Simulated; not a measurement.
# Cs2YCl6Na, a composed functional: a self-consistent calculation at fixed positions

Program: an electronic-structure code (development build), plane waves with its own PAW datasets. The cell is strained, with displaced atoms. It was generated, and needn't be a real material.

## Input

Lengths are in Å, energies in eV and positions fractional. Keys for the starting density, mixing and convergence are left out.

```yaml
crystal:
  lattice:
    - [-0.024751, 5.359037, 5.396817]
    - [5.417432, -0.017645, 5.389711]
    - [5.414519, 5.349018, -0.014732]
  atoms:
    - { symbol: Cs, position: [0.266517, 0.210973, 0.272067] }
    - { symbol: Cs, position: [0.717243, 0.808559, 0.743585] }
    - { symbol: "Y", position: [0.986105, 0.956761, 0.00415] }
    - { symbol: Cl, position: [0.788981, 0.225011, 0.198237] }
    - { symbol: Cl, position: [0.23647, 0.799485, 0.219269] }
    - { symbol: Cl, position: [0.250307, 0.750822, 0.801286] }
    - { symbol: Cl, position: [0.723054, 0.238214, 0.80904] }
    - { symbol: Cl, position: [0.237019, 0.250352, 0.752918] }
    - { symbol: Cl, position: [0.778335, 0.725529, 0.275656] }
    - { symbol: Na, position: [0.502076, 0.498025, 0.54574] }
kpoints:
  mp_grid: { grid: [3, 3, 3], shift: [0.5, 0.5, 0.0] }
magnetization:
  spin_polarized: false
scf:
  occupations: { method: fermi_dirac, width: 0.0148 }
  lower_state_search: "off"
hamiltonian:
  pseudopotentials: { kind: paw }
  xc:
    exchange: { pbe: { weight: 1.0, kappa: 0.968, mu: 0.1544 } }
    correlation: pbesol
basis:
  ecutwfc: 420
```

## Result

- Free energy: -22967.2617 eV per cell, -2296.7262 eV per atom (its zero depends on the PAW datasets)
- Energy extrapolated to zero smearing: -22967.2617 eV per cell
- Valence electrons: 80
- k-points at the start of the run: 14
- Spin: not polarised

Electrons near each atom are the smooth valence density's integral over a sphere (radii in Å: Cs 1.40, Y 1.40, Cl 1.28, Na 1.40). The spheres may overlap, only waves up to 11 Å⁻¹ are summed, and the values aren't ionic charges.

| Atom | Electrons |
|---|---|
| Cs 1 | 6.68 |
| Cs 2 | 6.68 |
| Y 3 | 9.21 |
| Cl 4 | 6.25 |
| Cl 5 | 6.25 |
| Cl 6 | 6.36 |
| Cl 7 | 6.28 |
| Cl 8 | 6.20 |
| Cl 9 | 6.30 |
| Na 10 | 8.24 |

Long-wave Fourier components of the smooth valence density, as its integral over the cell times exp(-iG·r), in electrons:

| h k l | d, Å | Re | Im |
|---|---|---|---|
| 1 0 0 | 6.248 | 1.16 | 0.37 |
| 0 1 0 | 6.237 | 6.77 | 1.54 |
| 0 0 1 | 6.233 | 6.24 | 1.84 |
| 1 1 1 | 6.210 | 5.20 | 4.60 |
| 0 1 1 | 5.428 | 16.0 | -2.20 |
| 1 1 0 | 5.401 | 14.7 | 2.28 |
| 1 0 1 | 5.363 | 15.1 | -5.20 |
| 1 0 -1 | 3.836 | 13.2 | 6.21 |
| 1 -1 0 | 3.825 | 12.7 | -2.09 |
| 1 2 1 | 3.821 | 11.5 | -1.38 |
| 0 1 -1 | 3.808 | 12.9 | 3.44 |
| 1 1 2 | 3.805 | 13.7 | -2.48 |
| 2 1 1 | 3.803 | 12.4 | -0.50 |
| 1 -1 -1 | 3.276 | -2.32 | -1.83 |

This state isn't known to be the ground state.
